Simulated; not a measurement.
# Hg2Bi4Se8, r2SCAN: a self-consistent calculation at fixed positions

Program: an electronic-structure code (development build), plane waves with its own PAW datasets. The cell is a slab in vacuum. It was generated, and needn't be a real material.

## Input

Lengths are in Å, energies in eV and positions fractional. Keys for the starting density, mixing and convergence are left out.

```yaml
crystal:
  lattice:
    - [7.6321, 0.0, 0.0]
    - [1.148345, -13.279555, 0.0]
    - [0.0, 0.0, 20.29896893]
  atoms:
    - { symbol: Hg, position: [0.018778, 0.997394, 0.41874048] }
    - { symbol: Hg, position: [0.526477, 0.493577, 0.42881454] }
    - { symbol: Bi, position: [0.951301, 0.645931, 0.46449163] }
    - { symbol: Bi, position: [0.213761, 0.401544, 0.58125952] }
    - { symbol: Bi, position: [0.49528, 0.886014, 0.49371022] }
    - { symbol: Bi, position: [0.654522, 0.178375, 0.54765327] }
    - { symbol: Se, position: [0.780368, 0.964655, 0.57418464] }
    - { symbol: Se, position: [0.355405, 0.074445, 0.47504433] }
    - { symbol: Se, position: [0.162725, 0.837925, 0.41951719] }
    - { symbol: Se, position: [0.840801, 0.164285, 0.42735315] }
    - { symbol: Se, position: [0.283433, 0.605644, 0.54153105] }
    - { symbol: Se, position: [0.912976, 0.44602, 0.49677597] }
    - { symbol: Se, position: [0.764034, 0.735241, 0.57723765] }
    - { symbol: Se, position: [0.399044, 0.318675, 0.44960857] }
kpoints:
  mp_grid: { grid: [3, 2, 1], shift: [0.0, 0.5, 0.0] }
magnetization:
  spin_polarized: false
scf:
  occupations: { method: fermi_dirac }
  lower_state_search: "off"
hamiltonian:
  pseudopotentials: { kind: paw }
  xc: r2scan
efield:
  axis: 3
  dipole_correction: true
basis:
  ecutwfc: 500
```

## Result

- Free energy: -121121.3082 eV per cell, -8651.5220 eV per atom (its zero depends on the PAW datasets)
- Energy extrapolated to zero smearing: -121121.1666 eV per cell
- Valence electrons: 228
- k-points at the start of the run: 3
- Spin: not polarised

Electrons near each atom are the smooth valence density's integral over a sphere (radii in Å: Hg 1.40, Bi 1.40, Se 1.40). The spheres may overlap, only waves up to 11 Å⁻¹ are summed, and the values aren't ionic charges.

| Atom | Electrons |
|---|---|
| Hg 1 | 18.70 |
| Hg 2 | 18.47 |
| Bi 3 | 12.59 |
| Bi 4 | 12.57 |
| Bi 5 | 12.59 |
| Bi 6 | 12.58 |
| Se 7 | 14.76 |
| Se 8 | 14.83 |
| Se 9 | 15.08 |
| Se 10 | 14.89 |
| Se 11 | 14.76 |
| Se 12 | 14.83 |
| Se 13 | 14.73 |
| Se 14 | 14.74 |

Long-wave Fourier components of the smooth valence density, as its integral over the cell times exp(-iG·r), in electrons:

| h k l | d, Å | Re | Im |
|---|---|---|---|
| 0 0 1 | 20.299 | -209 | -14.3 |
| 0 1 0 | 13.280 | 7.19 | 1.33 |
| 0 1 1 | 11.113 | -11.4 | -8.28 |
| 0 1 -1 | 11.113 | 0.98 | 7.07 |
| 0 0 2 | 10.149 | 159 | 25.5 |
| 0 1 2 | 8.064 | 11.4 | 11.3 |
| 0 1 -2 | 8.064 | -11.5 | -13.8 |
| 1 0 0 | 7.604 | 3.59 | 4.48 |
| 1 0 1 | 7.121 | -12.0 | -8.84 |
| 1 0 -1 | 7.121 | 9.47 | 1.77 |
| 1 1 0 | 6.858 | 12.7 | 34.5 |
| 0 0 3 | 6.766 | -90.9 | -31.2 |
| 0 2 0 | 6.640 | 30.0 | 2.45 |
| 1 1 1 | 6.497 | -22.0 | -61.3 |

This state isn't known to be the ground state.
